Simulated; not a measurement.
# Rh3BTm, PBE: a self-consistent calculation at fixed positions

Program: an electronic-structure code (development build), plane waves with its own PAW datasets. The cell is strained, with displaced atoms. It was generated, and needn't be a real material.

## Input

Lengths are in Å, energies in eV and positions fractional. Keys for the starting density, mixing and convergence are left out.

```yaml
crystal:
  lattice:
    - [4.121506, -0.047713, 0.12614]
    - [-0.047713, 4.149493, -0.128726]
    - [0.12614, -0.128726, 4.112986]
  atoms:
    - { symbol: Rh, position: [0.008502, 0.517916, 0.507047] }
    - { symbol: Rh, position: [0.521866, 0.998079, 0.507881] }
    - { symbol: Rh, position: [0.487183, 0.50729, 0.007133] }
    - { symbol: B, position: [0.513012, 0.520165, 0.507383] }
    - { symbol: Tm, position: [0.993746, 0.986913, 0.006846] }
kpoints:
  mp_grid: { grid: [5, 4, 5], shift: [0.5, 0.0, 0.0] }
magnetization:
  spin_polarized: false
scf:
  occupations: { method: fermi_dirac }
  lower_state_search: "off"
hamiltonian:
  pseudopotentials: { kind: paw }
  xc: pbe
basis:
  ecutwfc: 420
```

## Result

- Free energy: -32278.6190 eV per cell, -6455.7238 eV per atom (its zero depends on the PAW datasets)
- Energy extrapolated to zero smearing: -32278.3451 eV per cell
- Valence electrons: 77
- k-points at the start of the run: 51
- Spin: not polarised

Electrons near each atom are the smooth valence density's integral over a sphere (radii in Å: Rh 1.40, B 1.15, Tm 1.40). The spheres may overlap, only waves up to 11 Å⁻¹ are summed, and the values aren't ionic charges.

| Atom | Electrons |
|---|---|
| Rh 1 | 16.56 |
| Rh 2 | 16.55 |
| Rh 3 | 16.56 |
| B 4 | 3.61 |
| Tm 5 | 21.09 |

Long-wave Fourier components of the smooth valence density, as its integral over the cell times exp(-iG·r), in electrons:

| h k l | d, Å | Re | Im |
|---|---|---|---|
| 0 1 0 | 4.143 | 3.27 | 4.03 |
| 1 0 0 | 4.115 | 3.37 | 0.93 |
| 0 0 1 | 4.101 | 3.24 | -0.05 |
| 0 1 -1 | 3.008 | 6.26 | 0.47 |
| 1 0 1 | 2.997 | 6.24 | -1.56 |
| 1 -1 0 | 2.950 | 6.37 | 1.68 |
| 1 1 0 | 2.890 | 6.36 | 4.96 |
| 0 1 1 | 2.829 | 6.11 | 0.07 |
| 1 0 -1 | 2.821 | 6.21 | -0.87 |
| 1 -1 1 | 2.500 | 39.6 | -2.12 |
| 1 1 -1 | 2.363 | 37.4 | 1.36 |
| 1 1 1 | 2.362 | 37.3 | -2.01 |
| 1 -1 -1 | 2.302 | 36.4 | 1.32 |
| 0 2 0 | 2.071 | 33.2 | -0.23 |

This state isn't known to be the ground state.
